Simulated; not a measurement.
# As2Hg2S6, a composed functional: a self-consistent calculation at fixed positions

Program: an electronic-structure code (development build), plane waves with its own PAW datasets. The cell is a known structure type with other elements put in, at an estimated volume. It was generated, and needn't be a real material.

## Input

Lengths are in Å, energies in eV and positions fractional. Keys for the starting density, mixing and convergence are left out.

```yaml
crystal:
  lattice:
    - [6.368223, 0.0, 0.0]
    - [3.184112, -5.516122, 0.0]
    - [2.149066, 0.0, -6.942533]
  atoms:
    - { symbol: As, position: [0.0571, 0.0, 0.8292] }
    - { symbol: As, position: [0.9429, 0.0, 0.1708] }
    - { symbol: Hg, position: [0.3328, 0.3344, 0.0] }
    - { symbol: Hg, position: [0.6672, 0.6656, 0.0] }
    - { symbol: S, position: [0.7508, 0.0, 0.7526] }
    - { symbol: S, position: [0.2492, 0.0, 0.2474] }
    - { symbol: S, position: [0.414, 0.6682, 0.7521] }
    - { symbol: S, position: [0.9178, 0.6682, 0.2479] }
    - { symbol: S, position: [0.586, 0.3318, 0.2479] }
    - { symbol: S, position: [0.0822, 0.3318, 0.7521] }
kpoints:
  mp_grid: { grid: [4, 3, 3], shift: [0.0, 0.5, 0.5] }
magnetization:
  spin_polarized: false
scf:
  occupations: { method: fermi_dirac }
  lower_state_search: "off"
hamiltonian:
  pseudopotentials: { kind: paw }
  xc: { exchange: rpw86, correlation: pbe }
basis:
  ecutwfc: 420
```

## Result

- Free energy: -43063.7406 eV per cell, -4306.3741 eV per atom (its zero depends on the PAW datasets)
- Energy extrapolated to zero smearing: -43063.7402 eV per cell
- Valence electrons: 106
- k-points at the start of the run: 19
- Spin: not polarised

Electrons near each atom are the smooth valence density's integral over a sphere (radii in Å: As 1.40, Hg 1.40, S 1.32). The spheres may overlap, only waves up to 11 Å⁻¹ are summed, and the values aren't ionic charges.

| Atom | Electrons |
|---|---|
| As 1 | 14.56 |
| As 2 | 14.56 |
| Hg 3 | 18.50 |
| Hg 4 | 18.50 |
| S 5 | 5.31 |
| S 6 | 5.31 |
| S 7 | 5.31 |
| S 8 | 5.31 |
| S 9 | 5.31 |
| S 10 | 5.31 |

Long-wave Fourier components of the smooth valence density, as its integral over the cell times exp(-iG·r), in electrons:

| h k l | d, Å | Re | Im |
|---|---|---|---|
| 0 0 1 | 6.942 | 49.4 | 0.00 |
| 0 1 0 | 5.516 | 8.66 | 0.00 |
| 1 0 0 | 5.327 | 7.28 | 0.00 |
| 1 1 0 | 5.327 | 7.28 | 0.00 |
| 1 0 1 | 4.881 | 2.59 | 0.00 |
| 1 1 1 | 4.881 | 2.59 | 0.00 |
| 0 1 1 | 4.319 | -4.34 | 0.00 |
| 0 1 -1 | 4.319 | -4.34 | 0.00 |
| 1 0 -1 | 3.780 | -11.4 | 0.00 |
| 1 1 -1 | 3.780 | -11.4 | 0.00 |
| 0 0 2 | 3.471 | -3.01 | 0.00 |
| 1 0 2 | 3.329 | -18.1 | 0.00 |
| 1 1 2 | 3.329 | -18.1 | 0.00 |
| 2 1 1 | 3.149 | 45.2 | 0.00 |

This state isn't known to be the ground state.
